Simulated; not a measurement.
# ThN, r2SCAN: a self-consistent calculation at fixed positions

Program: an electronic-structure code (development build), plane waves with its own PAW datasets. The cell is a known structure type with other elements put in, at an estimated volume. It was generated, and needn't be a real material.

## Input

Lengths are in Å, energies in eV and positions fractional. Keys for the starting density, mixing and convergence are left out.

```yaml
crystal:
  lattice:
    - [0.0, 2.552187, 2.552187]
    - [2.552187, 0.0, 2.552187]
    - [2.552187, 2.552187, 0.0]
  atoms:
    - { symbol: Th, position: [0.0, 0.0, 0.0] }
    - { symbol: "N", position: [0.5, 0.5, 0.5] }
kpoints:
  mp_grid: { grid: [6, 6, 6], shift: [0.0, 0.0, 0.0] }
magnetization:
  spin_polarized: false
scf:
  occupations: { method: fermi_dirac, width: 0.0216 }
  lower_state_search: "off"
hamiltonian:
  pseudopotentials: { kind: paw }
  xc: r2scan
basis:
  ecutwfc: 500
```

## Result

- Free energy: -13632.8470 eV per cell, -6816.4235 eV per atom (its zero depends on the PAW datasets)
- Energy extrapolated to zero smearing: -13632.8463 eV per cell
- Valence electrons: 17
- k-points at the start of the run: 16
- Spin: not polarised

Electrons near each atom are the smooth valence density's integral over a sphere (radii in Å: Th 1.40, N 1.02). The spheres may overlap, only waves up to 11 Å⁻¹ are summed, and the values aren't ionic charges.

| Atom | Electrons |
|---|---|
| Th 1 | 8.70 |
| N 2 | 4.93 |

Long-wave Fourier components of the smooth valence density, as its integral over the cell times exp(-iG·r), in electrons:

| h k l | d, Å | Re | Im |
|---|---|---|---|
| 0 1 0 | 2.947 | 0.25 | 0.00 |
| 1 0 0 | 2.947 | 0.25 | 0.00 |
| 0 0 1 | 2.947 | 0.25 | 0.00 |
| 1 1 1 | 2.947 | 0.25 | 0.00 |
| 0 1 1 | 2.552 | 5.63 | 0.00 |
| 1 0 1 | 2.552 | 5.63 | 0.00 |
| 1 1 0 | 2.552 | 5.63 | 0.00 |
| 1 -1 0 | 1.805 | 2.14 | 0.00 |
| 0 1 -1 | 1.805 | 2.14 | 0.00 |
| 1 0 -1 | 1.805 | 2.14 | 0.00 |
| 1 2 1 | 1.805 | 2.14 | 0.00 |
| 2 1 1 | 1.805 | 2.14 | 0.00 |
| 1 1 2 | 1.805 | 2.14 | 0.00 |
| 0 2 1 | 1.539 | -1.18 | 0.00 |

This state isn't known to be the ground state.
